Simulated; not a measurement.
# Ta2In6Fe2, PBE: a self-consistent calculation at fixed positions

Program: an electronic-structure code (development build), plane waves with its own PAW datasets. The cell is a known structure type with other elements put in, then strained and with its atoms displaced. It was generated, and needn't be a real material.

## Input

Lengths are in Å, energies in eV and positions fractional. Keys for the starting density, mixing and convergence are left out.

```yaml
crystal:
  lattice:
    - [7.084891, 0.05119, 0.109102]
    - [0.025052, 3.325687, 0.014358]
    - [-2.990005, 0.014683, 8.780141]
  atoms:
    - { symbol: Ta, position: [0.305096, 0.375072, 0.293566] }
    - { symbol: Ta, position: [0.666543, 0.851395, 0.712608] }
    - { symbol: In, position: [0.919818, 0.364501, 0.178842] }
    - { symbol: In, position: [0.045569, 0.85022, 0.81566] }
    - { symbol: In, position: [0.482231, 0.854185, 0.159379] }
    - { symbol: In, position: [0.520683, 0.380365, 0.844584] }
    - { symbol: In, position: [0.72395, 0.35915, 0.501061] }
    - { symbol: In, position: [0.275228, 0.879086, 0.499067] }
    - { symbol: Fe, position: [0.109741, 0.872953, 0.102376] }
    - { symbol: Fe, position: [0.889269, 0.377061, 0.912782] }
kpoints:
  mp_grid: { grid: [3, 5, 2], shift: [0.0, 0.5, 0.5] }
magnetization:
  spin_polarized: false
scf:
  occupations: { method: fermi_dirac }
  lower_state_search: "off"
hamiltonian:
  pseudopotentials: { kind: paw }
  xc: pbe
basis:
  ecutwfc: 420
```

## Result

- Free energy: -62401.5645 eV per cell, -6240.1564 eV per atom (its zero depends on the PAW datasets)
- Energy extrapolated to zero smearing: -62401.3843 eV per cell
- Valence electrons: 136
- k-points at the start of the run: 15
- Spin: not polarised

Electrons near each atom are the smooth valence density's integral over a sphere (radii in Å: Ta 1.40, In 1.40, Fe 1.40). The spheres may overlap, only waves up to 11 Å⁻¹ are summed, and the values aren't ionic charges.

| Atom | Electrons |
|---|---|
| Ta 1 | 11.63 |
| Ta 2 | 11.66 |
| In 3 | 11.85 |
| In 4 | 11.87 |
| In 5 | 11.67 |
| In 6 | 11.83 |
| In 7 | 11.56 |
| In 8 | 11.67 |
| Fe 9 | 16.29 |
| Fe 10 | 16.36 |

Long-wave Fourier components of the smooth valence density, as its integral over the cell times exp(-iG·r), in electrons:

| h k l | d, Å | Re | Im |
|---|---|---|---|
| 0 0 1 | 8.825 | 18.6 | -1.07 |
| 1 0 0 | 6.741 | 8.16 | 1.73 |
| 1 0 -1 | 6.389 | 45.5 | 3.92 |
| 1 0 1 | 4.704 | -2.47 | 0.76 |
| 0 0 2 | 4.412 | -7.23 | -0.58 |
| 1 0 -2 | 4.357 | 11.4 | 0.98 |
| 2 0 -1 | 3.532 | 24.8 | -1.97 |
| 2 0 0 | 3.371 | 6.66 | 0.45 |
| 0 1 0 | 3.325 | -1.92 | 1.62 |
| 1 0 2 | 3.260 | 1.46 | 0.43 |
| 2 0 -2 | 3.195 | -4.28 | 2.16 |
| 0 1 1 | 3.120 | -4.09 | 0.15 |
| 0 1 -1 | 3.103 | 0.08 | 1.41 |
| 1 0 -3 | 3.064 | 3.98 | -0.59 |

This state isn't known to be the ground state.
